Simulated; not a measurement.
# Ru2Ga2Ho, HSE06: a self-consistent calculation at fixed positions

Program: an electronic-structure code (development build), plane waves with its own PAW datasets. The cell is a known structure type with other elements put in, at an estimated volume. It was generated, and needn't be a real material.

## Input

Lengths are in Å, energies in eV and positions fractional. Keys for the starting density, mixing and convergence are left out.

```yaml
crystal:
  lattice:
    - [0.0, 4.277324, 0.0]
    - [4.277324, 0.0, 0.0]
    - [2.138662, 2.138662, -4.906002]
  atoms:
    - { symbol: Ru, position: [0.75, 0.25, 0.5] }
    - { symbol: Ru, position: [0.25, 0.75, 0.5] }
    - { symbol: Ga, position: [0.369, 0.369, 0.262] }
    - { symbol: Ga, position: [0.631, 0.631, 0.738] }
    - { symbol: Ho, position: [0.0, 0.0, 0.0] }
kpoints:
  mp_grid: { grid: [3, 3, 2], shift: [0, 0, 0] }
magnetization:
  spin_polarized: false
scf:
  occupations: { method: fermi_dirac }
hamiltonian:
  pseudopotentials: { kind: paw }
  xc: hse06
basis:
  ecutwfc: 420
```

## Result

The hybrid ran on the mesh above. Its free energy and density were then corrected to a 5×5×4 mesh, by adding the change that a PBE run showed between the two meshes.

- Free energy: -30644.5011 eV per cell, -6128.9002 eV per atom (its zero depends on the PAW datasets)
- Valence electrons: 79
- Spin: not polarised

Electrons near each atom are the smooth valence density's integral over a sphere (radii in Å: Ru 1.40, Ga 1.40, Ho 1.40). The spheres may overlap, only waves up to 11 Å⁻¹ are summed, and the values aren't ionic charges.

| Atom | Electrons |
|---|---|
| Ru 1 | 15.33 |
| Ru 2 | 15.33 |
| Ga 3 | 12.62 |
| Ga 4 | 12.62 |
| Ho 5 | 18.63 |

Long-wave Fourier components of the smooth valence density, as its integral over the cell times exp(-iG·r), in electrons:

| h k l | d, Å | Re | Im |
|---|---|---|---|
| 0 0 1 | 4.906 | -10.9 | 0.00 |
| 0 1 0 | 3.921 | 1.64 | 0.00 |
| 0 1 1 | 3.921 | 1.64 | 0.00 |
| 1 0 0 | 3.921 | 1.64 | 0.00 |
| 1 0 1 | 3.921 | 1.64 | 0.00 |
| 1 1 1 | 3.025 | 12.2 | 0.00 |
| 1 -1 0 | 3.025 | 12.3 | 0.00 |
| 0 1 2 | 2.598 | 25.1 | 0.00 |
| 0 1 -1 | 2.598 | 25.1 | 0.00 |
| 1 0 2 | 2.598 | 25.1 | 0.00 |
| 1 0 -1 | 2.598 | 25.1 | 0.00 |
| 1 1 0 | 2.575 | 27.1 | 0.00 |
| 1 1 2 | 2.575 | 27.2 | 0.00 |
| 1 -1 1 | 2.575 | 27.2 | 0.00 |

This state isn't known to be the ground state.
